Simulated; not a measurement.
# C8Sc6Ir2, a composed functional: a self-consistent calculation at fixed positions

Program: an electronic-structure code (development build), plane waves with its own PAW datasets. The cell is a crystal's, with a point defect. It was generated, and needn't be a real material.

## Input

Lengths are in Å, energies in eV and positions fractional. Keys for the starting density, mixing and convergence are left out.

```yaml
crystal:
  lattice:
    - [5.560067, -0.132507, 0.135106]
    - [2.924867, -6.304849, 0.025071]
    - [1.341494, -0.072554, -5.37217]
  atoms:
    - { symbol: C, position: [0.291251, 0.252634, 0.915869] }
    - { symbol: C, position: [0.437966, 0.267947, 0.073628] }
    - { symbol: C, position: [0.719852, 0.733433, 0.072081] }
    - { symbol: C, position: [0.54202, 0.74032, 0.935945] }
    - { symbol: C, position: [0.058239, 0.737308, 0.422676] }
    - { symbol: C, position: [0.2034, 0.744828, 0.579344] }
    - { symbol: C, position: [0.947654, 0.253154, 0.586241] }
    - { symbol: C, position: [0.782851, 0.254004, 0.428341] }
    - { symbol: Sc, position: [0.194458, 0.616945, 0.00232] }
    - { symbol: Sc, position: [0.819672, 0.38054, 0.005188] }
    - { symbol: Sc, position: [0.293807, 0.385659, 0.505705] }
    - { symbol: Sc, position: [0.69507, 0.620386, 0.497582] }
    - { symbol: Ir, position: [0.759775, 0.004138, 0.762164] }
    - { symbol: Sc, position: [0.251523, 0.995584, 0.235522] }
    - { symbol: Ir, position: [0.282775, 0.000786, 0.719327] }
    - { symbol: Sc, position: [0.738104, 0.995836, 0.271595] }
kpoints:
  mp_grid: { grid: [4, 3, 4], shift: [0.5, 0.0, 0.0] }
magnetization:
  spin_polarized: false
scf:
  occupations: { method: fermi_dirac, width: 0.0294 }
  lower_state_search: "off"
hamiltonian:
  pseudopotentials: { kind: paw }
  xc: { exchange: { pbe: 0.42, rpw86: 0.58 }, correlation: vwn5 }
basis:
  ecutwfc: 420
```

## Result

- Free energy: -39224.9160 eV per cell, -2451.5573 eV per atom (its zero depends on the PAW datasets)
- Energy extrapolated to zero smearing: -39224.9035 eV per cell
- Valence electrons: 132
- k-points at the start of the run: 24
- Spin: not polarised

Electrons near each atom are the smooth valence density's integral over a sphere (radii in Å: C 1.06, Sc 1.40, Ir 1.40). The spheres may overlap, only waves up to 11 Å⁻¹ are summed, and the values aren't ionic charges.

| Atom | Electrons |
|---|---|
| C 1 | 4.33 |
| C 2 | 4.30 |
| C 3 | 4.34 |
| C 4 | 4.33 |
| C 5 | 4.43 |
| C 6 | 4.33 |
| C 7 | 4.24 |
| C 8 | 4.25 |
| Sc 9 | 9.88 |
| Sc 10 | 9.85 |
| Sc 11 | 9.90 |
| Sc 12 | 9.84 |
| Ir 13 | 15.97 |
| Sc 14 | 9.97 |
| Ir 15 | 16.33 |
| Sc 16 | 10.26 |

Long-wave Fourier components of the smooth valence density, as its integral over the cell times exp(-iG·r), in electrons:

| h k l | d, Å | Re | Im |
|---|---|---|---|
| 0 1 0 | 6.233 | 19.1 | 0.20 |
| 0 0 1 | 5.403 | -1.86 | 10.3 |
| 1 1 0 | 5.052 | -3.35 | 0.13 |
| 1 0 0 | 4.898 | -1.26 | -0.62 |
| 1 1 1 | 4.149 | 2.61 | -0.04 |
| 0 1 1 | 4.114 | -0.67 | 9.28 |
| 0 1 -1 | 4.052 | -3.69 | -9.44 |
| 1 0 1 | 4.032 | 2.76 | 0.25 |
| 1 2 0 | 3.368 | -0.97 | 0.30 |
| 1 1 -1 | 3.356 | -2.85 | 1.59 |
| 1 0 -1 | 3.327 | -4.19 | 1.96 |
| 1 -1 0 | 3.233 | -2.81 | 1.19 |
| 0 2 0 | 3.116 | 16.5 | -0.44 |
| 1 2 1 | 3.069 | -15.2 | 1.42 |

This state isn't known to be the ground state.
